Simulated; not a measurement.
# Fe2Cr4S8, a composed functional: a self-consistent calculation at fixed positions

Program: an electronic-structure code (development build), plane waves with its own PAW datasets. The cell matches entry 9012149 of the Crystallography Open Database, at 0.965 times its volume per atom.

## Input

Lengths are in Å, energies in eV and positions fractional. Keys for the starting density, mixing and convergence are left out.

```yaml
crystal:
  lattice:
    - [0.0, 4.94070372, 4.94070372]
    - [4.94070372, 0.0, 4.94070372]
    - [4.94070372, 4.94070372, 0.0]
  atoms:
    - { symbol: Fe, position: [0.0, 0.0, 0.0] }
    - { symbol: Fe, position: [0.25, 0.25, 0.25] }
    - { symbol: Cr, position: [0.625, 0.625, 0.625] }
    - { symbol: Cr, position: [0.125, 0.625, 0.625] }
    - { symbol: Cr, position: [0.625, 0.625, 0.125] }
    - { symbol: Cr, position: [0.625, 0.125, 0.625] }
    - { symbol: S, position: [0.383, 0.383, 0.383] }
    - { symbol: S, position: [0.399, 0.867, 0.867] }
    - { symbol: S, position: [0.383, 0.383, 0.851] }
    - { symbol: S, position: [0.867, 0.399, 0.867] }
    - { symbol: S, position: [0.851, 0.383, 0.383] }
    - { symbol: S, position: [0.867, 0.867, 0.867] }
    - { symbol: S, position: [0.383, 0.851, 0.383] }
    - { symbol: S, position: [0.867, 0.867, 0.399] }
kpoints:
  mp_grid: { grid: [3, 3, 3], shift: [0.0, 0.0, 0.0] }
magnetization:
  spin_polarized: false
scf:
  occupations: { method: fermi_dirac, width: 0.1029 }
  lower_state_search: "off"
hamiltonian:
  pseudopotentials: { kind: paw }
  xc: { exchange: r2scan, correlation: pbesol }
basis:
  ecutwfc: 500
```

## Result

- Free energy: -29797.7579 eV per cell, -2128.4113 eV per atom (its zero depends on the PAW datasets)
- Energy extrapolated to zero smearing: -29797.3440 eV per cell
- Valence electrons: 136
- k-points at the start of the run: 4
- Spin: not polarised

Electrons near each atom are the smooth valence density's integral over a sphere (radii in Å: Fe 1.40, Cr 1.40, S 1.32). The spheres may overlap, only waves up to 11 Å⁻¹ are summed, and the values aren't ionic charges.

| Atom | Electrons |
|---|---|
| Fe 1 | 15.74 |
| Fe 2 | 15.74 |
| Cr 3 | 13.46 |
| Cr 4 | 13.46 |
| Cr 5 | 13.46 |
| Cr 6 | 13.46 |
| S 7 | 5.51 |
| S 8 | 5.51 |
| S 9 | 5.51 |
| S 10 | 5.51 |
| S 11 | 5.51 |
| S 12 | 5.51 |
| S 13 | 5.51 |
| S 14 | 5.51 |

Long-wave Fourier components of the smooth valence density, as its integral over the cell times exp(-iG·r), in electrons:

| h k l | d, Å | Re | Im |
|---|---|---|---|
| 0 0 1 | 5.705 | -5.02 | 5.02 |
| 0 1 0 | 5.705 | -5.02 | 5.02 |
| 1 0 0 | 5.705 | -5.02 | 5.02 |
| 1 1 1 | 5.705 | -5.02 | -5.02 |
| 1 2 1 | 3.494 | 24.8 | 0.00 |
| 2 1 1 | 3.494 | 24.8 | 0.00 |
| 0 1 -1 | 3.494 | 24.8 | 0.00 |
| 1 0 -1 | 3.494 | 24.8 | 0.00 |
| 1 1 2 | 3.494 | 24.8 | 0.00 |
| 1 -1 0 | 3.494 | 24.8 | 0.00 |
| 0 1 2 | 2.979 | 24.1 | 24.1 |
| 0 2 1 | 2.979 | 24.1 | 24.1 |
| 1 0 2 | 2.979 | 24.1 | 24.1 |
| 1 1 -1 | 2.979 | 24.1 | -24.1 |

This state isn't known to be the ground state.
